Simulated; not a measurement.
# F6NaBi, PBE with spin-orbit coupling: a self-consistent calculation at fixed positions

Program: an electronic-structure code (development build), plane waves with its own PAW datasets. The cell is a crystal's, with a point defect. It was generated, and needn't be a real material. It carries a charge of -2 e.

## Input

Lengths are in Å, energies in eV and positions fractional. Keys for the starting density, mixing and convergence are left out.

```yaml
crystal:
  lattice:
    - [5.2817, 0.1035, -0.045794]
    - [-2.551217, 4.605094, 0.005723]
    - [-0.102077, -3.122886, 4.802379]
  atoms:
    - { symbol: F, position: [0.99445, 0.990795, 0.993736] }
    - { symbol: Na, position: [0.503535, 0.002866, 0.493919] }
    - { symbol: F, position: [0.403807, 0.215047, 0.239705] }
    - { symbol: Bi, position: [0.015707, 0.422206, 0.237999] }
    - { symbol: F, position: [0.815368, 0.849889, 0.258919] }
    - { symbol: F, position: [0.60662, 0.786139, 0.755906] }
    - { symbol: F, position: [0.975032, 0.574841, 0.759141] }
    - { symbol: F, position: [0.177495, 0.142883, 0.762012] }
kpoints:
  mp_grid: { grid: [4, 5, 4], shift: [0.0, 0.5, 0.0] }
magnetization:
  noncollinear: true
  spin_orbit: true
scf:
  occupations: { method: methfessel_paxton, width: 0.0337 }
hamiltonian:
  pseudopotentials: { kind: paw_fr }
  xc: pbe
total_charge: -2
basis:
  ecutwfc: 420
```

## Result

- Free energy: -18757.9348 eV per cell, -2344.7418 eV per atom (its zero depends on the PAW datasets)
- Energy extrapolated to zero smearing: -18757.9350 eV per cell
- Valence electrons: 68
- k-points at the start of the run: 42
- Spin: spinor wavefunctions, with every site's spin moment under 0.01 μB

Electrons near each atom are the smooth valence density's integral over a sphere (radii in Å: F 0.96, Na 1.40, Bi 1.40). The spheres may overlap, only waves up to 11 Å⁻¹ are summed, and the values aren't ionic charges.

| Atom | Electrons |
|---|---|
| F 1 | 6.75 |
| Na 2 | 8.50 |
| F 3 | 6.66 |
| Bi 4 | 12.84 |
| F 5 | 6.69 |
| F 6 | 6.65 |
| F 7 | 6.66 |
| F 8 | 6.68 |

Long-wave Fourier components of the smooth valence density, as the integral over the cell of the density times exp(-iG·r), in electrons:

| h k l | d, Å | Re | Im |
|---|---|---|---|
| 0 0 1 | 4.790 | 0.57 | -4.51 |
| 0 1 -1 | 4.437 | 7.98 | -4.44 |
| 1 0 0 | 4.417 | 10.6 | 0.74 |
| 1 -1 0 | 4.323 | 2.49 | 1.82 |
| 1 0 -1 | 3.950 | 11.8 | 1.89 |
| 0 1 0 | 3.894 | 9.31 | -1.36 |
| 1 -1 1 | 3.805 | 12.9 | 3.57 |
| 0 1 -2 | 2.854 | 16.0 | -1.06 |
| 1 -1 -1 | 2.828 | 11.7 | -2.81 |
| 1 0 1 | 2.822 | 13.9 | -1.93 |
| 1 1 -1 | 2.721 | -1.59 | -2.56 |
| 2 -1 0 | 2.639 | -4.30 | 1.31 |
| 1 -2 1 | 2.631 | -2.98 | -0.44 |
| 1 0 -2 | 2.469 | -8.00 | -0.41 |

This state isn't known to be the ground state.
